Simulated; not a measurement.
# Mg4Be4N4, a composed functional: a self-consistent calculation at fixed positions

Program: an electronic-structure code (development build), plane waves with its own PAW datasets. The cell is a known structure type with other elements put in, at an estimated volume. It was generated, and needn't be a real material.

## Input

Lengths are in Å, energies in eV and positions fractional. Keys for the starting density, mixing and convergence are left out.

```yaml
crystal:
  lattice:
    - [6.849698, 0.0, 0.0]
    - [0.0, 3.355583, 0.0]
    - [0.0, 0.0, 4.79787]
  atoms:
    - { symbol: Mg, position: [0.1442, 0.25, 0.0203] }
    - { symbol: Mg, position: [0.3558, 0.75, 0.5203] }
    - { symbol: Mg, position: [0.6442, 0.25, 0.4797] }
    - { symbol: Mg, position: [0.8558, 0.75, 0.9797] }
    - { symbol: Be, position: [0.0948, 0.25, 0.5281] }
    - { symbol: Be, position: [0.4052, 0.75, 0.0281] }
    - { symbol: Be, position: [0.5948, 0.25, 0.9719] }
    - { symbol: Be, position: [0.9052, 0.75, 0.4719] }
    - { symbol: "N", position: [0.3792, 0.25, 0.269] }
    - { symbol: "N", position: [0.1208, 0.75, 0.769] }
    - { symbol: "N", position: [0.8792, 0.25, 0.231] }
    - { symbol: "N", position: [0.6208, 0.75, 0.731] }
kpoints:
  mp_grid: { grid: [3, 5, 4], shift: [0.0, 0.5, 0.0] }
magnetization:
  spin_polarized: false
scf:
  occupations: { method: fermi_dirac }
  lower_state_search: "off"
hamiltonian:
  pseudopotentials: { kind: paw }
  xc: { exchange: r2scan, correlation: pbe }
basis:
  ecutwfc: 500
```

## Result

- Free energy: -9616.8077 eV per cell, -801.4006 eV per atom (its zero depends on the PAW datasets)
- Energy extrapolated to zero smearing: -9616.7488 eV per cell
- Valence electrons: 68
- k-points at the start of the run: 18
- Spin: not polarised

Electrons near each atom are the smooth valence density's integral over a sphere (radii in Å: Mg 1.40, Be 1.31, N 1.02). The spheres may overlap, only waves up to 11 Å⁻¹ are summed, and the values aren't ionic charges.

| Atom | Electrons |
|---|---|
| Mg 1 | 10.00 |
| Mg 2 | 10.00 |
| Mg 3 | 10.00 |
| Mg 4 | 10.00 |
| Be 5 | 2.18 |
| Be 6 | 2.18 |
| Be 7 | 2.18 |
| Be 8 | 2.18 |
| N 9 | 4.98 |
| N 10 | 4.98 |
| N 11 | 4.98 |
| N 12 | 4.98 |

Long-wave Fourier components of the smooth valence density, as its integral over the cell times exp(-iG·r), in electrons:

| h k l | d, Å | Re | Im |
|---|---|---|---|
| 1 0 1 | 3.930 | 17.8 | 0.00 |
| 1 0 -1 | 3.930 | 17.8 | 0.00 |
| 2 0 0 | 3.425 | -5.30 | 0.00 |
| 2 0 1 | 2.788 | 9.54 | 0.00 |
| 2 0 -1 | 2.788 | -9.54 | 0.00 |
| 0 1 1 | 2.750 | -16.0 | 0.00 |
| 0 1 -1 | 2.750 | 16.0 | 0.00 |
| 1 1 1 | 2.552 | -19.1 | 0.00 |
| 1 1 -1 | 2.552 | -19.1 | 0.00 |
| 1 -1 1 | 2.552 | 19.1 | 0.00 |
| 1 -1 -1 | 2.552 | 19.1 | 0.00 |
| 0 0 2 | 2.399 | 14.6 | 0.00 |
| 2 1 0 | 2.397 | -14.3 | 0.00 |
| 2 -1 0 | 2.397 | 14.3 | 0.00 |

This state isn't known to be the ground state.
